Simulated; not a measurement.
# Pt5I2Re, r2SCAN: a self-consistent calculation at fixed positions

Program: an electronic-structure code (development build), plane waves with its own PAW datasets. The cell is a known structure type with other elements put in, at an estimated volume. It was generated, and needn't be a real material.

## Input

Lengths are in Å, energies in eV and positions fractional. Keys for the starting density, mixing and convergence are left out.

```yaml
crystal:
  lattice:
    - [0.0, 4.125093, 0.0]
    - [4.125093, 0.0, 0.0]
    - [2.062546, 2.062546, -9.95591]
  atoms:
    - { symbol: Pt, position: [0.0, 0.0, 0.0] }
    - { symbol: I, position: [0.18277, 0.18277, 0.63446] }
    - { symbol: I, position: [0.81723, 0.81723, 0.36554] }
    - { symbol: Pt, position: [0.58894, 0.08894, 0.82212] }
    - { symbol: Pt, position: [0.08894, 0.58894, 0.82212] }
    - { symbol: Pt, position: [0.41106, 0.91106, 0.17788] }
    - { symbol: Pt, position: [0.91106, 0.41106, 0.17788] }
    - { symbol: Re, position: [0.5, 0.5, 0.0] }
kpoints:
  mp_grid: { grid: [5, 5, 2], shift: [0.0, 0.0, 0.0] }
magnetization:
  spin_polarized: false
scf:
  occupations: { method: fermi_dirac }
  lower_state_search: "off"
hamiltonian:
  pseudopotentials: { kind: paw }
  xc: r2scan
basis:
  ecutwfc: 500
```

## Result

- Free energy: -88619.1547 eV per cell, -11077.3943 eV per atom (its zero depends on the PAW datasets)
- Energy extrapolated to zero smearing: -88618.9974 eV per cell
- Valence electrons: 139
- k-points at the start of the run: 18
- Spin: not polarised

Electrons near each atom are the smooth valence density's integral over a sphere (radii in Å: Pt 1.40, I 1.40, Re 1.40). The spheres may overlap, only waves up to 11 Å⁻¹ are summed, and the values aren't ionic charges.

| Atom | Electrons |
|---|---|
| Pt 1 | 17.17 |
| I 2 | 15.12 |
| I 3 | 15.12 |
| Pt 4 | 17.08 |
| Pt 5 | 17.08 |
| Pt 6 | 17.08 |
| Pt 7 | 17.08 |
| Re 8 | 13.53 |

Long-wave Fourier components of the smooth valence density, as its integral over the cell times exp(-iG·r), in electrons:

| h k l | d, Å | Re | Im |
|---|---|---|---|
| 0 0 1 | 9.956 | 39.9 | 0.00 |
| 0 0 2 | 4.978 | -13.1 | 0.00 |
| 0 1 0 | 4.039 | 13.1 | 0.00 |
| 0 1 1 | 4.039 | 13.1 | 0.00 |
| 1 0 0 | 4.039 | 13.1 | 0.00 |
| 1 0 1 | 4.039 | 13.1 | 0.00 |
| 1 0 -1 | 3.504 | -18.7 | 0.00 |
| 0 1 2 | 3.504 | -18.7 | 0.00 |
| 0 1 -1 | 3.504 | -18.7 | 0.00 |
| 1 0 2 | 3.504 | -18.7 | 0.00 |
| 0 0 3 | 3.319 | -7.57 | 0.00 |
| 1 1 1 | 2.917 | -4.25 | 0.00 |
| 1 -1 0 | 2.917 | -4.25 | 0.00 |
| 0 1 3 | 2.865 | 19.2 | 0.00 |

This state isn't known to be the ground state.
